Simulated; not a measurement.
# Ba2Cd2Sb2F2, PBE: a self-consistent calculation at fixed positions

Program: an electronic-structure code (development build), plane waves with its own PAW datasets. The cell is strained, with displaced atoms. It was generated, and needn't be a real material.

## Input

Lengths are in Å, energies in eV and positions fractional. Keys for the starting density, mixing and convergence are left out.

```yaml
crystal:
  lattice:
    - [4.579595, 0.246606, 0.030029]
    - [0.246606, 4.766034, -0.072101]
    - [0.063871, -0.153359, 9.395437]
  atoms:
    - { symbol: Ba, position: [0.208899, 0.276163, 0.353827] }
    - { symbol: Ba, position: [0.794163, 0.780754, 0.620465] }
    - { symbol: Cd, position: [0.293436, 0.8276, 0.99145] }
    - { symbol: Cd, position: [0.766113, 0.257819, 0.005011] }
    - { symbol: Sb, position: [0.251387, 0.233473, 0.821522] }
    - { symbol: Sb, position: [0.712325, 0.690123, 0.176596] }
    - { symbol: F, position: [0.265982, 0.824924, 0.489469] }
    - { symbol: F, position: [0.778327, 0.313278, 0.470447] }
kpoints:
  mp_grid: { grid: [4, 4, 2], shift: [0.5, 0.5, 0.5] }
magnetization:
  spin_polarized: false
scf:
  occupations: { method: fermi_dirac }
  lower_state_search: "off"
hamiltonian:
  pseudopotentials: { kind: paw }
  xc: pbe
basis:
  ecutwfc: 420
```

## Result

- Free energy: -43000.8903 eV per cell, -5375.1113 eV per atom (its zero depends on the PAW datasets)
- Energy extrapolated to zero smearing: -43000.8898 eV per cell
- Valence electrons: 104
- k-points at the start of the run: 16
- Spin: not polarised

Electrons near each atom are the smooth valence density's integral over a sphere (radii in Å: Ba 1.40, Cd 1.40, Sb 1.40, F 0.96). The spheres may overlap, only waves up to 11 Å⁻¹ are summed, and the values aren't ionic charges.

| Atom | Electrons |
|---|---|
| Ba 1 | 7.45 |
| Ba 2 | 7.36 |
| Cd 3 | 18.87 |
| Cd 4 | 18.86 |
| Sb 5 | 13.27 |
| Sb 6 | 13.29 |
| F 7 | 6.71 |
| F 8 | 6.74 |

Long-wave Fourier components of the smooth valence density, as its integral over the cell times exp(-iG·r), in electrons:

| h k l | d, Å | Re | Im |
|---|---|---|---|
| 0 0 1 | 9.391 | 25.3 | -2.20 |
| 0 1 0 | 4.744 | 4.50 | -2.93 |
| 0 0 2 | 4.696 | 29.7 | 3.57 |
| 1 0 0 | 4.560 | -1.99 | 0.05 |
| 0 1 -1 | 4.291 | -4.88 | -9.63 |
| 0 1 1 | 4.180 | 14.2 | 4.34 |
| 1 0 1 | 4.128 | 7.90 | 1.85 |
| 1 0 -1 | 4.077 | -20.3 | -1.61 |
| 1 1 0 | 3.476 | 8.74 | -23.9 |
| 0 1 -2 | 3.393 | -13.7 | -2.15 |
| 1 0 2 | 3.298 | 22.8 | 3.10 |
| 0 1 2 | 3.284 | 29.4 | 2.72 |
| 1 1 -1 | 3.273 | 18.0 | -7.63 |
| 1 1 1 | 3.248 | 6.11 | -11.5 |

This state isn't known to be the ground state.
